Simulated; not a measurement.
# YRbO2, PBE: a self-consistent calculation at fixed positions

Program: an electronic-structure code (development build), plane waves with its own PAW datasets. The cell is a known structure type with other elements put in, at an estimated volume. It was generated, and needn't be a real material.

## Input

Lengths are in Å, energies in eV and positions fractional. Keys for the starting density, mixing and convergence are left out.

```yaml
crystal:
  lattice:
    - [3.487703, 0.0, 0.0]
    - [-1.743851, 3.020446, 0.0]
    - [-1.743851, 1.006815, 6.356367]
  atoms:
    - { symbol: "Y", position: [0.5, 0.5, 0.5] }
    - { symbol: Rb, position: [0.0, 0.0, 0.0] }
    - { symbol: O, position: [0.22, 0.78, 0.66] }
    - { symbol: O, position: [0.78, 0.22, 0.34] }
kpoints:
  mp_grid: { grid: [6, 6, 3], shift: [0.5, 0.5, 0.5] }
magnetization:
  spin_polarized: false
scf:
  occupations: { method: fermi_dirac }
  lower_state_search: "off"
hamiltonian:
  pseudopotentials: { kind: paw }
  xc: pbe
basis:
  ecutwfc: 420
```

## Result

- Free energy: -8256.4923 eV per cell, -2064.1231 eV per atom (its zero depends on the PAW datasets)
- Energy extrapolated to zero smearing: -8256.4923 eV per cell
- Valence electrons: 32
- k-points at the start of the run: 33
- Spin: not polarised

Electrons near each atom are the smooth valence density's integral over a sphere (radii in Å: Y 1.40, Rb 1.40, O 0.95). The spheres may overlap, only waves up to 11 Å⁻¹ are summed, and the values aren't ionic charges.

| Atom | Electrons |
|---|---|
| Y 1 | 9.17 |
| Rb 2 | 7.52 |
| O 3 | 5.70 |
| O 4 | 5.70 |

Long-wave Fourier components of the smooth valence density, as its integral over the cell times exp(-iG·r), in electrons:

| h k l | d, Å | Re | Im |
|---|---|---|---|
| 0 0 1 | 6.356 | -7.95 | 0.00 |
| 0 0 2 | 3.178 | 5.98 | 0.00 |
| 1 -1 -1 | 2.983 | 0.64 | 0.00 |
| 0 1 0 | 2.983 | 0.64 | 0.00 |
| 1 0 0 | 2.983 | 0.64 | 0.00 |
| 0 1 1 | 2.879 | 0.66 | 0.00 |
| 1 0 -1 | 2.879 | 0.66 | 0.00 |
| 1 -1 0 | 2.879 | 0.66 | 0.00 |
| 0 1 -1 | 2.551 | 13.6 | 0.00 |
| 1 0 1 | 2.551 | 13.6 | 0.00 |
| 1 -1 -2 | 2.551 | 13.6 | 0.00 |
| 0 1 2 | 2.368 | 4.94 | 0.00 |
| 1 0 -2 | 2.368 | 4.94 | 0.00 |
| 1 -1 1 | 2.368 | 4.94 | 0.00 |

This state isn't known to be the ground state.
